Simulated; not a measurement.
# O6Te2, PBE0: a self-consistent calculation at fixed positions

Program: an electronic-structure code (development build), plane waves with its own PAW datasets. The cell is strained, with displaced atoms. It was generated, and needn't be a real material.

## Input

Lengths are in Å, energies in eV and positions fractional. Keys for the starting density, mixing and convergence are left out.

```yaml
crystal:
  lattice:
    - [2.155396, -4.22009, 0.186187]
    - [-0.026525, 2.876697, -4.294183]
    - [5.157774, 0.178693, 0.157197]
  atoms:
    - { symbol: O, position: [0.104308, 0.755485, 0.749446] }
    - { symbol: O, position: [0.498682, 0.341997, 0.758355] }
    - { symbol: O, position: [0.90143, 0.151273, 0.743697] }
    - { symbol: O, position: [0.906823, 0.249312, 0.247422] }
    - { symbol: O, position: [0.493029, 0.649275, 0.248123] }
    - { symbol: O, position: [0.099163, 0.855606, 0.254062] }
    - { symbol: Te, position: [0.989213, 0.998977, 0.007085] }
    - { symbol: Te, position: [0.01006, 0.506681, 0.504273] }
kpoints:
  mp_grid: { grid: [3, 3, 2], shift: [0, 0, 0] }
magnetization:
  spin_polarized: false
scf:
  occupations: { method: cold, width: 0.0109 }
hamiltonian:
  pseudopotentials: { kind: paw }
  xc: pbe0
basis:
  ecutwfc: 420
```

## Result

The hybrid ran on the mesh above. Its free energy and density were then corrected to a 5×4×4 mesh, by adding the change that a PBE run showed between the two meshes.

- Free energy: -17360.7164 eV per cell, -2170.0895 eV per atom (its zero depends on the PAW datasets)
- Valence electrons: 68
- k-points at the start of the run: 10
- Spin: not polarised

Electrons near each atom are the smooth valence density's integral over a sphere (radii in Å: O 0.95, Te 1.40). The spheres may overlap, only waves up to 11 Å⁻¹ are summed, and the values aren't ionic charges.

| Atom | Electrons |
|---|---|
| O 1 | 5.93 |
| O 2 | 5.94 |
| O 3 | 5.90 |
| O 4 | 5.93 |
| O 5 | 6.01 |
| O 6 | 5.88 |
| Te 7 | 15.66 |
| Te 8 | 15.70 |

Long-wave Fourier components of the smooth valence density, as its integral over the cell times exp(-iG·r), in electrons:

| h k l | d, Å | Re | Im |
|---|---|---|---|
| 0 0 1 | 4.490 | 0.06 | -0.21 |
| 0 1 0 | 4.209 | 0.56 | 0.21 |
| 1 -1 0 | 4.104 | 0.06 | 1.01 |
| 1 0 1 | 3.821 | -0.69 | 0.98 |
| 1 -1 1 | 3.638 | 27.3 | -0.85 |
| 0 1 1 | 3.614 | 26.3 | -1.14 |
| 1 0 0 | 3.497 | 26.3 | -0.51 |
| 0 1 -1 | 2.716 | 10.9 | -0.05 |
| 1 -1 -1 | 2.650 | 10.8 | 1.11 |
| 1 -2 0 | 2.583 | 5.76 | 0.29 |
| 1 0 2 | 2.545 | 11.0 | -1.21 |
| 1 1 1 | 2.395 | 4.84 | -0.77 |
| 2 -1 1 | 2.362 | 4.71 | -0.49 |
| 1 -1 2 | 2.288 | 0.84 | 0.48 |

This state isn't known to be the ground state.
